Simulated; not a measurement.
# Pd4Ga4, r2SCAN: a self-consistent calculation at fixed positions

Program: an electronic-structure code (development build), plane waves with its own PAW datasets. The cell is strained, with displaced atoms. It was generated, and needn't be a real material.

## Input

Lengths are in Å, energies in eV and positions fractional. Keys for the starting density, mixing and convergence are left out.

```yaml
crystal:
  lattice:
    - [4.74664, 0.030907, 0.009053]
    - [0.030907, 4.790496, -0.011382]
    - [0.009053, -0.011382, 4.785265]
  atoms:
    - { symbol: Pd, position: [0.421937, 0.396786, 0.399656] }
    - { symbol: Pd, position: [0.082434, 0.530384, 0.909383] }
    - { symbol: Pd, position: [0.927504, 0.078478, 0.611647] }
    - { symbol: Pd, position: [0.504027, 0.883746, 0.124112] }
    - { symbol: Ga, position: [0.062425, 0.121163, 0.112983] }
    - { symbol: Ga, position: [0.410817, 0.924911, 0.597375] }
    - { symbol: Ga, position: [0.640607, 0.404409, 0.866494] }
    - { symbol: Ga, position: [0.94121, 0.553439, 0.436068] }
kpoints:
  mp_grid: { grid: [4, 4, 4], shift: [0.5, 0.5, 0.0] }
magnetization:
  spin_polarized: false
scf:
  occupations: { method: fermi_dirac }
  lower_state_search: "off"
hamiltonian:
  pseudopotentials: { kind: paw }
  xc: r2scan
basis:
  ecutwfc: 500
```

## Result

- Free energy: -43106.0730 eV per cell, -5388.2591 eV per atom (its zero depends on the PAW datasets)
- Energy extrapolated to zero smearing: -43106.0437 eV per cell
- Valence electrons: 124
- k-points at the start of the run: 32
- Spin: not polarised

Electrons near each atom are the smooth valence density's integral over a sphere (radii in Å: Pd 1.40, Ga 1.40). The spheres may overlap, only waves up to 11 Å⁻¹ are summed, and the values aren't ionic charges.

| Atom | Electrons |
|---|---|
| Pd 1 | 17.73 |
| Pd 2 | 17.90 |
| Pd 3 | 17.80 |
| Pd 4 | 17.61 |
| Ga 5 | 12.79 |
| Ga 6 | 12.58 |
| Ga 7 | 12.74 |
| Ga 8 | 12.64 |

Long-wave Fourier components of the smooth valence density, as the integral over the cell of the density times exp(-iG·r), in electrons:

| h k l | d, Å | Re | Im |
|---|---|---|---|
| 0 1 0 | 4.790 | -4.01 | -8.51 |
| 0 0 1 | 4.785 | -3.70 | 1.39 |
| 1 0 0 | 4.746 | 2.39 | -5.10 |
| 1 1 0 | 3.394 | -2.81 | -9.10 |
| 0 1 -1 | 3.393 | -5.33 | 5.87 |
| 0 1 1 | 3.377 | -0.33 | 1.45 |
| 1 0 1 | 3.376 | -5.49 | 9.01 |
| 1 0 -1 | 3.363 | 8.88 | -11.6 |
| 1 -1 0 | 3.350 | -8.45 | 7.81 |
| 1 1 -1 | 2.769 | -3.21 | -18.5 |
| 1 1 1 | 2.767 | -6.98 | 2.35 |
| 1 -1 1 | 2.752 | -4.69 | -4.00 |
| 1 -1 -1 | 2.736 | -11.3 | 14.4 |
| 0 2 0 | 2.395 | 31.6 | 8.08 |

This state isn't known to be the ground state.
